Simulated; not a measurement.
# Li4Zn4P4, r2SCAN: a self-consistent calculation at fixed positions

Program: an electronic-structure code (development build), plane waves with its own PAW datasets. The cell is a slab in vacuum. It was generated, and needn't be a real material.

## Input

Lengths are in Å, energies in eV and positions fractional. Keys for the starting density, mixing and convergence are left out.

```yaml
crystal:
  lattice:
    - [4.140284, 0.0, 0.0]
    - [2.160868, -3.61235, 0.0]
    - [0.0, 0.0, 28.28466244]
  atoms:
    - { symbol: Li, position: [0.804977, 0.852174, 0.30051623] }
    - { symbol: Li, position: [0.182489, 0.138609, 0.41071177] }
    - { symbol: Li, position: [0.523658, 0.406928, 0.5219664] }
    - { symbol: Li, position: [0.895245, 0.716826, 0.64623866] }
    - { symbol: Zn, position: [0.535727, 0.482388, 0.36030248] }
    - { symbol: Zn, position: [0.891851, 0.775034, 0.4659719] }
    - { symbol: Zn, position: [0.276205, 0.022006, 0.58465531] }
    - { symbol: Zn, position: [0.589519, 0.361048, 0.69948378] }
    - { symbol: P, position: [0.196182, 0.120912, 0.3255084] }
    - { symbol: P, position: [0.534994, 0.450359, 0.4458015] }
    - { symbol: P, position: [0.905208, 0.720282, 0.55372272] }
    - { symbol: P, position: [0.221997, 0.046326, 0.6695151] }
kpoints:
  mp_grid: { grid: [5, 5, 1], shift: [0.5, 0.5, 0.0] }
magnetization:
  spin_polarized: false
scf:
  occupations: { method: fermi_dirac }
  lower_state_search: "off"
hamiltonian:
  pseudopotentials: { kind: paw }
  xc: r2scan
efield:
  axis: 3
  dipole_correction: true
  amplitude: 0.175
basis:
  ecutwfc: 500
```

## Result

- Free energy: -17165.3358 eV per cell, -1430.4447 eV per atom (its zero depends on the PAW datasets)
- Energy extrapolated to zero smearing: -17165.3150 eV per cell
- Valence electrons: 80
- k-points at the start of the run: 13
- Spin: not polarised

Electrons near each atom are the smooth valence density's integral over a sphere (radii in Å: Li 1.40, Zn 1.40, P 1.39). The spheres may overlap, only waves up to 11 Å⁻¹ are summed, and the values aren't ionic charges.

| Atom | Electrons |
|---|---|
| Li 1 | 2.75 |
| Li 2 | 2.94 |
| Li 3 | 3.13 |
| Li 4 | 2.90 |
| Zn 5 | 11.26 |
| Zn 6 | 11.36 |
| Zn 7 | 11.28 |
| Zn 8 | 11.07 |
| P 9 | 4.52 |
| P 10 | 4.75 |
| P 11 | 4.60 |
| P 12 | 4.57 |

Long-wave Fourier components of the smooth valence density, as its integral over the cell times exp(-iG·r), in electrons:

| h k l | d, Å | Re | Im |
|---|---|---|---|
| 0 0 1 | 28.285 | -55.5 | 3.90 |
| 0 0 2 | 14.142 | 7.87 | -0.18 |
| 0 0 3 | 9.428 | 17.4 | -6.15 |
| 0 0 4 | 7.071 | -7.99 | 4.71 |
| 0 0 5 | 5.657 | -8.69 | 3.61 |
| 0 0 6 | 4.714 | 6.86 | -5.86 |
| 0 0 7 | 4.041 | 7.88 | -5.59 |
| 1 1 0 | 3.631 | 8.29 | 0.05 |
| 0 1 0 | 3.612 | -2.64 | -0.15 |
| 1 1 1 | 3.601 | 0.04 | -0.16 |
| 1 1 -1 | 3.601 | -3.29 | -1.26 |
| 0 1 1 | 3.583 | 5.18 | -0.19 |
| 0 1 -1 | 3.583 | -6.00 | -9.11 |
| 1 0 0 | 3.553 | -9.03 | 2.20 |

This state isn't known to be the ground state.
